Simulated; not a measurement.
# NdAs, PBE: a self-consistent calculation at fixed positions

Program: an electronic-structure code (development build), plane waves with its own PAW datasets. The cell is strained, with displaced atoms. It was generated, and needn't be a real material.

## Input

Lengths are in Å, energies in eV and positions fractional. Keys for the starting density, mixing and convergence are left out.

```yaml
crystal:
  lattice:
    - [-0.01403, 2.97425, 2.985362]
    - [2.96579, -0.002955, 2.974286]
    - [2.965956, 2.96334, -0.00312]
  atoms:
    - { symbol: Nd, position: [0.972108, 0.027415, 0.069035] }
    - { symbol: As, position: [0.474431, 0.465247, 0.532137] }
kpoints:
  mp_grid: { grid: [5, 5, 5], shift: [0.5, 0.5, 0.5] }
magnetization:
  spin_polarized: false
scf:
  occupations: { method: fermi_dirac }
  lower_state_search: "off"
hamiltonian:
  pseudopotentials: { kind: paw }
  xc: pbe
basis:
  ecutwfc: 420
```

## Result

- Free energy: -12188.1584 eV per cell, -6094.0792 eV per atom (its zero depends on the PAW datasets)
- Energy extrapolated to zero smearing: -12187.8480 eV per cell
- Valence electrons: 29
- k-points at the start of the run: 63
- Spin: not polarised

Electrons near each atom are the smooth valence density's integral over a sphere (radii in Å: Nd 1.40, As 1.40). The spheres may overlap, only waves up to 11 Å⁻¹ are summed, and the values aren't ionic charges.

| Atom | Electrons |
|---|---|
| Nd 1 | 11.56 |
| As 2 | 14.27 |

Long-wave Fourier components of the smooth valence density, as its integral over the cell times exp(-iG·r), in electrons:

| h k l | d, Å | Re | Im |
|---|---|---|---|
| 1 0 0 | 3.449 | -3.36 | -0.43 |
| 0 0 1 | 3.432 | -3.87 | -1.01 |
| 0 1 0 | 3.432 | -3.24 | -3.71 |
| 1 1 1 | 3.427 | -3.92 | -5.15 |
| 1 1 0 | 2.981 | 15.8 | 3.76 |
| 0 1 1 | 2.973 | 15.3 | -3.46 |
| 1 0 1 | 2.970 | 16.3 | -2.05 |
| 1 0 -1 | 2.110 | 9.95 | 4.71 |
| 2 1 1 | 2.107 | 10.6 | 1.58 |
| 1 -1 0 | 2.106 | 10.8 | 0.79 |
| 0 1 -1 | 2.101 | 10.3 | 3.97 |
| 1 2 1 | 2.100 | 9.82 | 0.86 |
| 1 1 2 | 2.096 | 9.75 | -2.88 |
| 2 1 0 | 1.801 | -3.11 | -2.82 |

This state isn't known to be the ground state.
